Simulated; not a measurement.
# BaCuWO6, a composed functional: a self-consistent calculation at fixed positions

Program: an electronic-structure code (development build), plane waves with its own PAW datasets. The cell is a crystal's, with a point defect. It was generated, and needn't be a real material.

## Input

Lengths are in Å, energies in eV and positions fractional. Keys for the starting density, mixing and convergence are left out.

```yaml
crystal:
  lattice:
    - [-0.059866, 5.737421, -0.043643]
    - [5.569135, -0.059866, 0.016213]
    - [2.742052, 2.872647, -4.403755]
  atoms:
    - { symbol: Ba, position: [0.767751, 0.261096, 0.507591] }
    - { symbol: Cu, position: [0.013086, 0.031529, 0.98229] }
    - { symbol: W, position: [0.494662, 0.473131, 0.001608] }
    - { symbol: O, position: [0.253424, 0.261842, 0.011089] }
    - { symbol: O, position: [0.25797, 0.751048, 0.998009] }
    - { symbol: O, position: [0.780088, 0.760633, 0.99601] }
    - { symbol: O, position: [0.74254, 0.246336, 0.978429] }
    - { symbol: O, position: [0.28202, 0.290838, 0.45567] }
    - { symbol: O, position: [0.733645, 0.712766, 0.57647] }
kpoints:
  mp_grid: { grid: [4, 4, 4], shift: [0.0, 0.5, 0.5] }
magnetization:
  spin_polarized: false
scf:
  occupations: { method: fermi_dirac }
  lower_state_search: "off"
hamiltonian:
  pseudopotentials: { kind: paw }
  xc: { exchange: b88, correlation: vwn5 }
basis:
  ecutwfc: 420
```

## Result

- Free energy: -26671.7167 eV per cell, -2963.5241 eV per atom (its zero depends on the PAW datasets)
- Energy extrapolated to zero smearing: -26671.5503 eV per cell
- Valence electrons: 79
- k-points at the start of the run: 32
- Spin: not polarised

Electrons near each atom are the smooth valence density's integral over a sphere (radii in Å: Ba 1.40, Cu 1.40, W 1.40, O 0.95). The spheres may overlap, only waves up to 11 Å⁻¹ are summed, and the values aren't ionic charges.

| Atom | Electrons |
|---|---|
| Ba 1 | 7.39 |
| Cu 2 | 18.60 |
| W 3 | 13.29 |
| O 4 | 5.82 |
| O 5 | 5.55 |
| O 6 | 5.50 |
| O 7 | 5.69 |
| O 8 | 5.59 |
| O 9 | 5.67 |

Long-wave Fourier components of the smooth valence density, as its integral over the cell times exp(-iG·r), in electrons:

| h k l | d, Å | Re | Im |
|---|---|---|---|
| 1 0 1 | 4.836 | 2.19 | -5.63 |
| 1 0 0 | 4.769 | 5.82 | 4.37 |
| 0 1 0 | 4.714 | 3.35 | -11.0 |
| 0 1 1 | 4.690 | 6.12 | 3.24 |
| 0 0 1 | 4.390 | 31.4 | 3.54 |
| 1 -1 0 | 4.038 | 29.9 | 0.17 |
| 1 1 1 | 3.954 | 29.7 | 1.47 |
| 1 -1 1 | 2.994 | 16.5 | 1.92 |
| 1 -1 -1 | 2.950 | 15.9 | -0.70 |
| 1 1 2 | 2.947 | 16.3 | 5.05 |
| 1 1 0 | 2.928 | 15.7 | -1.01 |
| 2 0 1 | 2.868 | 15.5 | -1.52 |
| 0 2 1 | 2.784 | 14.1 | -2.73 |
| 1 0 2 | 2.623 | 10.9 | 2.95 |

This state isn't known to be the ground state.
